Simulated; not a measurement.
# Tb2Li4, PBE: a self-consistent calculation at fixed positions

Program: an electronic-structure code (development build), plane waves with its own PAW datasets. The cell is a known structure type with other elements put in, then strained and with its atoms displaced. It was generated, and needn't be a real material.

## Input

Lengths are in Å, energies in eV and positions fractional. Keys for the starting density, mixing and convergence are left out.

```yaml
crystal:
  lattice:
    - [4.647174, -0.000798, -0.018075]
    - [-2.324278, 4.069894, 0.023892]
    - [-0.022628, 0.021473, 5.810532]
  atoms:
    - { symbol: Tb, position: [0.344018, 0.690903, 0.247801], spin: 5.0 }
    - { symbol: Tb, position: [0.702994, 0.328271, 0.764625], spin: 5.0 }
    - { symbol: Li, position: [0.326862, 0.647149, 0.757476], spin: 0.6 }
    - { symbol: Li, position: [0.672892, 0.318472, 0.234105], spin: 0.6 }
    - { symbol: Li, position: [0.995358, 0.035314, 0.961759], spin: 0.6 }
    - { symbol: Li, position: [0.028709, 0.018145, 0.504817], spin: 0.6 }
kpoints:
  mp_grid: { grid: [5, 5, 3], shift: [0.0, 0.5, 0.5] }
magnetization:
  spin_polarized: true
scf:
  occupations: { method: fermi_dirac }
  lower_state_search: "off"
hamiltonian:
  pseudopotentials: { kind: paw }
  xc: pbe
basis:
  ecutwfc: 420
```

## Result

- Free energy: -20703.2742 eV per cell, -3450.5457 eV per atom (its zero depends on the PAW datasets)
- Valence electrons: 50
- Spin: collinear
- Total spin moment of the cell: about 14.6 μB

Electrons near each atom are the smooth valence density's integral over a sphere (radii in Å: Tb 1.40, Li 1.40). The spheres may overlap, only waves up to 11 Å⁻¹ are summed, and the values aren't ionic charges. The spin moments are the program's own, from other spheres that don't overlap.

| Atom | Electrons | Spin moment, μB |
|---|---|---|
| Tb 1 | 16.81 | 6.01 |
| Tb 2 | 16.86 | 6.01 |
| Li 3 | 3.03 | 0.15 |
| Li 4 | 3.00 | 0.20 |
| Li 5 | 2.93 | 0.09 |
| Li 6 | 2.83 | 0.08 |

Long-wave Fourier components of the smooth valence density, as its integral over the cell times exp(-iG·r), in electrons:

| h k l | d, Å | Re | Im |
|---|---|---|---|
| 0 0 1 | 5.810 | 2.04 | 0.66 |
| 0 1 0 | 4.069 | -9.51 | -0.31 |
| 1 -1 0 | 4.036 | -15.7 | 2.24 |
| 1 0 0 | 4.035 | -9.41 | 1.41 |
| 0 1 1 | 3.345 | 18.4 | -2.35 |
| 1 -1 -1 | 3.331 | -16.7 | 0.62 |
| 0 1 -1 | 3.322 | -20.0 | 0.04 |
| 1 0 -1 | 3.319 | 18.0 | -2.37 |
| 1 0 1 | 3.309 | -19.1 | 5.26 |
| 1 -1 1 | 3.299 | 14.2 | -0.85 |
| 0 0 2 | 2.905 | -22.3 | 2.25 |
| 0 1 2 | 2.373 | 13.8 | -1.02 |
| 1 -1 -2 | 2.370 | 15.6 | -0.81 |
| 1 0 -2 | 2.361 | 13.8 | -1.59 |

This state isn't known to be the ground state. An open f shell has many self-consistent states, and a run often ends in a higher one.
